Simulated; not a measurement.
# SmBPd3, a composed functional: a self-consistent calculation at fixed positions

Program: an electronic-structure code (development build), plane waves with its own PAW datasets. The cell matches entry 1511297 of the Crystallography Open Database, at 1.030 times its volume per atom.

## Input

Lengths are in Å, energies in eV and positions fractional. Keys for the starting density, mixing and convergence are left out.

```yaml
crystal:
  lattice:
    - [4.19758899, 0.0, 0.0]
    - [0.0, 4.19758899, 0.0]
    - [0.0, 0.0, 4.19758899]
  atoms:
    - { symbol: Sm, position: [0.0, 0.0, 0.0], spin: 5.0 }
    - { symbol: B, position: [0.5, 0.5, 0.5], spin: 0.0 }
    - { symbol: Pd, position: [0.0, 0.5, 0.5], spin: 1.0 }
    - { symbol: Pd, position: [0.5, 0.0, 0.5], spin: 1.0 }
    - { symbol: Pd, position: [0.5, 0.5, 0.0], spin: 1.0 }
kpoints:
  mp_grid: { grid: [4, 4, 4], shift: [0, 0, 0] }
magnetization:
  spin_polarized: true
scf:
  occupations: { method: fermi_dirac }
hamiltonian:
  pseudopotentials: { kind: paw }
  xc: { exchange: pbe, correlation: pbe, exx: { coeff: 0.105 } }
basis:
  ecutwfc: 420
```

## Result

- Free energy: -29323.6780 eV per cell, -5864.7356 eV per atom (its zero depends on the PAW datasets)
- Energy extrapolated to zero smearing: -29323.6161 eV per cell
- Valence electrons: 73
- k-points at the start of the run: 10
- Spin: collinear
- Total spin moment of the cell: about 5.9 μB

Electrons near each atom are the smooth valence density's integral over a sphere (radii in Å: Sm 1.40, B 1.15, Pd 1.40). The spheres may overlap, only waves up to 11 Å⁻¹ are summed, and the values aren't ionic charges. The spin moments are the program's own, from other spheres that don't overlap.

| Atom | Electrons | Spin moment, μB |
|---|---|---|
| Sm 1 | 13.87 | 5.48 |
| B 2 | 3.31 | 0.02 |
| Pd 3 | 17.63 | 0.04 |
| Pd 4 | 17.63 | 0.04 |
| Pd 5 | 17.63 | 0.05 |

Long-wave Fourier components of the smooth valence density, as its integral over the cell times exp(-iG·r), in electrons:

| h k l | d, Å | Re | Im |
|---|---|---|---|
| 0 0 1 | 4.198 | -4.96 | 0.00 |
| 0 1 0 | 4.198 | -4.96 | 0.00 |
| 1 0 0 | 4.198 | -4.96 | 0.00 |
| 0 1 1 | 2.968 | -1.63 | 0.00 |
| 0 1 -1 | 2.968 | -1.63 | 0.00 |
| 1 0 1 | 2.968 | -1.63 | 0.00 |
| 1 0 -1 | 2.968 | -1.63 | 0.00 |
| 1 1 0 | 2.968 | -1.63 | 0.00 |
| 1 -1 0 | 2.968 | -1.62 | 0.00 |
| 1 1 1 | 2.424 | 34.5 | 0.00 |
| 1 1 -1 | 2.424 | 34.5 | 0.00 |
| 1 -1 1 | 2.424 | 34.5 | 0.00 |
| 1 -1 -1 | 2.424 | 34.5 | 0.00 |
| 0 0 2 | 2.099 | 29.9 | 0.00 |

This state isn't known to be the ground state. An open f shell has many self-consistent states, and a run often ends in a higher one.
